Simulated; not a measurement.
# Na2Sb2O6, a composed functional: a self-consistent calculation at fixed positions

Program: an electronic-structure code (development build), plane waves with its own PAW datasets. The cell is a crystal's, with a point defect. It was generated, and needn't be a real material. It carries a charge of -1 e.

## Input

Lengths are in Å, energies in eV and positions fractional. Keys for the starting density, mixing and convergence are left out.

```yaml
crystal:
  lattice:
    - [2.366255, 4.489447, 0.068054]
    - [-2.914317, 4.805871, 0.101058]
    - [0.149623, -3.000621, 5.371155]
  atoms:
    - { symbol: Na, position: [0.634408, 0.641597, 0.906139] }
    - { symbol: Sb, position: [0.368538, 0.368241, 0.091634] }
    - { symbol: Sb, position: [0.840415, 0.857415, 0.515557] }
    - { symbol: Na, position: [0.180098, 0.154343, 0.474683] }
    - { symbol: O, position: [0.807022, 0.054632, 0.2924] }
    - { symbol: O, position: [0.434202, 0.800625, 0.286615] }
    - { symbol: O, position: [0.057081, 0.439504, 0.283853] }
    - { symbol: O, position: [0.193465, 0.942287, 0.712649] }
    - { symbol: O, position: [0.539031, 0.182451, 0.713905] }
    - { symbol: O, position: [0.933867, 0.58654, 0.702632] }
kpoints:
  mp_grid: { grid: [4, 4, 4], shift: [0.5, 0.0, 0.0] }
magnetization:
  spin_polarized: false
scf:
  occupations: { method: fermi_dirac }
  lower_state_search: "off"
hamiltonian:
  pseudopotentials: { kind: paw }
  xc: { exchange: { rpbe: 0.35, pbe: 0.65 }, correlation: pbe }
total_charge: -1
basis:
  ecutwfc: 420
```

## Result

- Free energy: -19345.1894 eV per cell, -1934.5189 eV per atom (its zero depends on the PAW datasets)
- Energy extrapolated to zero smearing: -19345.1172 eV per cell
- Valence electrons: 85
- k-points at the start of the run: 32
- Spin: not polarised

Electrons near each atom are the smooth valence density's integral over a sphere (radii in Å: Na 1.40, Sb 1.40, O 0.95). The spheres may overlap, only waves up to 11 Å⁻¹ are summed, and the values aren't ionic charges.

| Atom | Electrons |
|---|---|
| Na 1 | 8.52 |
| Sb 2 | 12.84 |
| Sb 3 | 13.91 |
| Na 4 | 9.85 |
| O 5 | 5.69 |
| O 6 | 5.66 |
| O 7 | 5.66 |
| O 8 | 5.73 |
| O 9 | 5.70 |
| O 10 | 5.63 |

Long-wave Fourier components of the smooth valence density, as the integral over the cell of the density times exp(-iG·r), in electrons:

| h k l | d, Å | Re | Im |
|---|---|---|---|
| 0 0 1 | 5.425 | -11.3 | -2.16 |
| 0 1 0 | 4.653 | 3.44 | 1.22 |
| 1 1 -1 | 4.405 | 1.79 | -0.01 |
| 1 0 0 | 4.213 | 0.24 | -0.69 |
| 0 1 -1 | 4.098 | -13.9 | -6.71 |
| 1 1 0 | 4.080 | -13.3 | 7.44 |
| 1 0 -1 | 3.823 | -12.8 | -4.75 |
| 0 1 1 | 3.150 | -25.8 | -1.21 |
| 1 1 -2 | 3.002 | -22.1 | 2.83 |
| 1 0 1 | 2.985 | -22.8 | -2.33 |
| 1 2 -1 | 2.806 | 18.8 | -2.61 |
| 0 0 2 | 2.712 | -2.58 | -1.48 |
| 1 1 1 | 2.706 | 8.89 | -1.59 |
| 0 1 -2 | 2.664 | 8.66 | -1.94 |

This state isn't known to be the ground state.
